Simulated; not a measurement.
# Ca2Ti2Si2O10, PBE: a self-consistent calculation at fixed positions

Program: an electronic-structure code (development build), plane waves with its own PAW datasets. The cell is strained, with displaced atoms. It was generated, and needn't be a real material.

## Input

Lengths are in Å, energies in eV and positions fractional. Keys for the starting density, mixing and convergence are left out.

```yaml
crystal:
  lattice:
    - [3.341653, 4.460945, 0.014223]
    - [3.333757, -4.455, -0.019245]
    - [2.935931, -0.022147, -6.623416]
  atoms:
    - { symbol: Ca, position: [0.188995, 0.826186, 0.256916] }
    - { symbol: Ca, position: [0.848764, 0.159955, 0.738923] }
    - { symbol: Ti, position: [0.49928, 0.485266, 0.011631] }
    - { symbol: Ti, position: [0.495947, 0.486159, 0.48312] }
    - { symbol: Si, position: [0.191079, 0.829063, 0.74941] }
    - { symbol: Si, position: [0.835657, 0.204032, 0.22356] }
    - { symbol: O, position: [0.558947, 0.411973, 0.744234] }
    - { symbol: O, position: [0.463879, 0.596595, 0.241514] }
    - { symbol: O, position: [0.231402, 0.097244, 0.595632] }
    - { symbol: O, position: [0.855486, 0.750549, 0.927592] }
    - { symbol: O, position: [0.731343, 0.855734, 0.417579] }
    - { symbol: O, position: [0.110765, 0.23669, 0.101271] }
    - { symbol: O, position: [0.397489, 0.804967, 0.866566] }
    - { symbol: O, position: [0.172976, 0.593297, 0.620395] }
    - { symbol: O, position: [0.578275, 0.16728, 0.128946] }
    - { symbol: O, position: [0.84435, 0.403671, 0.388285] }
kpoints:
  mp_grid: { grid: [4, 4, 3], shift: [0.5, 0.0, 0.5] }
magnetization:
  spin_polarized: false
scf:
  occupations: { method: fermi_dirac }
  lower_state_search: "off"
hamiltonian:
  pseudopotentials: { kind: paw }
  xc: pbe
basis:
  ecutwfc: 420
```

## Result

- Free energy: -15599.6809 eV per cell, -974.9801 eV per atom (its zero depends on the PAW datasets)
- Energy extrapolated to zero smearing: -15599.6809 eV per cell
- Valence electrons: 112
- k-points at the start of the run: 24
- Spin: not polarised

Electrons near each atom are the smooth valence density's integral over a sphere (radii in Å: Ca 1.40, Ti 1.40, Si 1.40, O 0.95). The spheres may overlap, only waves up to 11 Å⁻¹ are summed, and the values aren't ionic charges.

| Atom | Electrons |
|---|---|
| Ca 1 | 8.54 |
| Ca 2 | 8.52 |
| Ti 3 | 11.58 |
| Ti 4 | 11.80 |
| Si 5 | 6.48 |
| Si 6 | 5.98 |
| O 7 | 5.65 |
| O 8 | 5.81 |
| O 9 | 5.91 |
| O 10 | 5.71 |
| O 11 | 5.66 |
| O 12 | 5.92 |
| O 13 | 5.83 |
| O 14 | 5.73 |
| O 15 | 5.81 |
| O 16 | 5.70 |

Long-wave Fourier components of the smooth valence density, as the integral over the cell of the density times exp(-iG·r), in electrons:

| h k l | d, Å | Re | Im |
|---|---|---|---|
| 0 0 1 | 6.621 | -1.22 | -1.84 |
| 1 0 0 | 5.046 | -16.2 | -0.73 |
| 0 1 0 | 5.024 | -15.0 | 0.34 |
| 0 1 1 | 4.875 | 5.12 | 1.94 |
| 1 0 1 | 4.865 | -4.56 | 3.43 |
| 1 -1 0 | 4.458 | 11.5 | 0.56 |
| 1 -1 -1 | 3.711 | 2.47 | 0.14 |
| 1 -1 1 | 3.685 | 1.32 | -0.39 |
| 1 0 -1 | 3.494 | -3.63 | -1.85 |
| 0 1 -1 | 3.476 | 0.84 | -1.94 |
| 1 1 1 | 3.332 | -2.53 | 2.17 |
| 0 1 2 | 3.330 | -30.9 | -2.15 |
| 1 0 2 | 3.318 | -24.6 | 1.09 |
| 0 0 2 | 3.311 | -0.20 | -2.31 |

This state isn't known to be the ground state.
